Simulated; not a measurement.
# Na2V2F4O4, PBE: a self-consistent calculation at fixed positions

Program: an electronic-structure code (development build), plane waves with its own PAW datasets. The cell is disordered. It was generated, and needn't be a real material.

## Input

Lengths are in Å, energies in eV and positions fractional. Keys for the starting density, mixing and convergence are left out.

```yaml
crystal:
  lattice:
    - [5.103629, 0.252319, 0.72744]
    - [-0.032037, 4.742215, -0.427801]
    - [0.134834, 0.305018, 6.639128]
  atoms:
    - { symbol: Na, position: [0.134836, 0.972692, 0.679177] }
    - { symbol: Na, position: [0.627041, 0.639238, 0.204772] }
    - { symbol: V, position: [0.369888, 0.475402, 0.852253] }
    - { symbol: V, position: [0.081092, 0.460279, 0.400136] }
    - { symbol: F, position: [0.774864, 0.311312, 0.672708] }
    - { symbol: F, position: [0.582818, 0.200628, 0.496261] }
    - { symbol: F, position: [0.992496, 0.309829, 0.056738] }
    - { symbol: F, position: [0.751062, 0.134624, 0.202601] }
    - { symbol: O, position: [0.103104, 0.00925, 0.176699] }
    - { symbol: O, position: [0.858507, 0.96673, 0.408994] }
    - { symbol: O, position: [0.4101, 0.106131, 0.292042] }
    - { symbol: O, position: [0.633874, 0.731232, 0.585333] }
kpoints:
  mp_grid: { grid: [4, 4, 3], shift: [0.0, 0.5, 0.0] }
magnetization:
  spin_polarized: false
scf:
  occupations: { method: fermi_dirac }
  lower_state_search: "off"
hamiltonian:
  pseudopotentials: { kind: paw }
  xc: pbe
basis:
  ecutwfc: 420
```

## Result

- Free energy: -14272.9390 eV per cell, -1189.4116 eV per atom (its zero depends on the PAW datasets)
- Energy extrapolated to zero smearing: -14272.6368 eV per cell
- Valence electrons: 96
- k-points at the start of the run: 24
- Spin: not polarised

Electrons near each atom are the smooth valence density's integral over a sphere (radii in Å: Na 1.40, V 1.40, F 0.96, O 0.95). The spheres may overlap, only waves up to 11 Å⁻¹ are summed, and the values aren't ionic charges.

| Atom | Electrons |
|---|---|
| Na 1 | 8.30 |
| Na 2 | 8.32 |
| V 3 | 11.48 |
| V 4 | 11.45 |
| F 5 | 6.66 |
| F 6 | 6.63 |
| F 7 | 6.68 |
| F 8 | 6.70 |
| O 9 | 5.34 |
| O 10 | 5.36 |
| O 11 | 5.35 |
| O 12 | 5.36 |

Long-wave Fourier components of the smooth valence density, as its integral over the cell times exp(-iG·r), in electrons:

| h k l | d, Å | Re | Im |
|---|---|---|---|
| 0 0 1 | 6.550 | -13.9 | -11.4 |
| 1 0 0 | 5.089 | 3.09 | 5.08 |
| 0 1 0 | 4.754 | -2.46 | -16.6 |
| 1 0 1 | 4.383 | 7.71 | -13.0 |
| 0 1 -1 | 3.942 | -4.01 | 6.70 |
| 0 1 1 | 3.760 | -8.99 | -8.02 |
| 1 0 -1 | 3.732 | -8.65 | -2.41 |
| 1 1 0 | 3.540 | 7.60 | -2.73 |
| 1 -1 0 | 3.411 | 4.53 | 8.86 |
| 0 0 2 | 3.275 | -10.5 | -5.14 |
| 1 -1 1 | 3.224 | 13.4 | 10.5 |
| 1 1 1 | 3.220 | 5.97 | 6.44 |
| 1 1 -1 | 3.018 | 7.49 | -20.4 |
| 1 0 2 | 2.987 | 19.3 | -2.05 |

This state isn't known to be the ground state.
